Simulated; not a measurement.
# V2F5, PBE with spin-orbit coupling: a self-consistent calculation at fixed positions

Program: an electronic-structure code (development build), plane waves with its own PAW datasets. The cell is a known structure type with other elements put in, at an estimated volume. It was generated, and needn't be a real material.

## Input

Lengths are in Å, energies in eV and positions fractional. Keys for the starting density, mixing and convergence are left out.

```yaml
crystal:
  lattice:
    - [0.0, 3.17222098, 0.0]
    - [6.45584126, -1.58611049, 0.0]
    - [0.73530819, 0.0, -5.07133125]
  atoms:
    - { symbol: V, position: [0.1378, 0.2756, 0.6033], spin: 2, spin_axis: [-0.42495, 0.76893, 0.47767] }
    - { symbol: V, position: [0.8622, 0.7244, 0.3967], spin: 2, spin_axis: [-0.42495, 0.76893, 0.47767] }
    - { symbol: F, position: [0.0, 0.0, 0.5] }
    - { symbol: F, position: [0.6094, 0.2188, 0.867] }
    - { symbol: F, position: [0.3906, 0.7812, 0.133] }
    - { symbol: F, position: [0.3026, 0.6052, 0.654] }
    - { symbol: F, position: [0.6974, 0.3948, 0.346] }
kpoints:
  mp_grid: { grid: [6, 3, 4], shift: [0.0, 0.5, 0.5] }
magnetization:
  noncollinear: true
  spin_orbit: true
scf:
  occupations: { method: fermi_dirac }
hamiltonian:
  pseudopotentials: { kind: paw_fr }
  xc: pbe
basis:
  ecutwfc: 420
```

## Result

- Free energy: -9871.1985 eV per cell, -1410.1712 eV per atom (its zero depends on the PAW datasets)
- Energy extrapolated to zero smearing: -9871.1169 eV per cell
- Valence electrons: 61
- k-points at the start of the run: 36
- Spin: spinor wavefunctions
- Total spin moment of the cell: about (-4.7, 0.4, 1.8) μB

Electrons near each atom are the smooth valence density's integral over a sphere (radii in Å: V 1.40, F 0.96). The spheres may overlap, only waves up to 11 Å⁻¹ are summed, and the values aren't ionic charges. The spin moments are the program's own, under a smooth weight round each atom that overlaps its neighbours', so an atom can show some of a neighbour's spin and they needn't add up to the total.

| Atom | Electrons | Spin moment (x, y, z), μB |
|---|---|---|
| V 1 | 12.18 | -1.95, 0.18, 0.73 |
| V 2 | 12.18 | -1.95, 0.18, 0.73 |
| F 3 | 6.74 | -0.26, 0.02, 0.10 |
| F 4 | 6.67 | -0.15, 0.01, 0.06 |
| F 5 | 6.67 | -0.15, 0.01, 0.06 |
| F 6 | 6.70 | -0.18, 0.02, 0.07 |
| F 7 | 6.70 | -0.18, 0.02, 0.07 |

Long-wave Fourier components of the smooth valence density, as its integral over the cell times exp(-iG·r), in electrons:

| h k l | d, Å | Re | Im |
|---|---|---|---|
| 0 1 0 | 6.389 | -4.85 | 0.00 |
| 0 0 1 | 5.071 | -21.9 | 0.00 |
| 0 1 1 | 4.283 | 18.2 | 0.00 |
| 0 1 -1 | 3.721 | -10.5 | 0.00 |
| 0 2 0 | 3.195 | -18.3 | 0.00 |
| 1 0 0 | 3.079 | 4.19 | 0.00 |
| 1 -1 0 | 3.079 | 4.19 | 0.00 |
| 0 2 1 | 2.897 | 7.19 | 0.00 |
| 1 0 1 | 2.673 | -6.31 | 0.00 |
| 1 -1 -1 | 2.673 | -6.31 | 0.00 |
| 1 0 -1 | 2.592 | -25.9 | 0.00 |
| 1 -1 1 | 2.592 | -25.9 | 0.00 |
| 1 1 0 | 2.544 | 5.34 | 0.00 |
| 1 -2 0 | 2.544 | 5.34 | 0.00 |

This state isn't known to be the ground state.
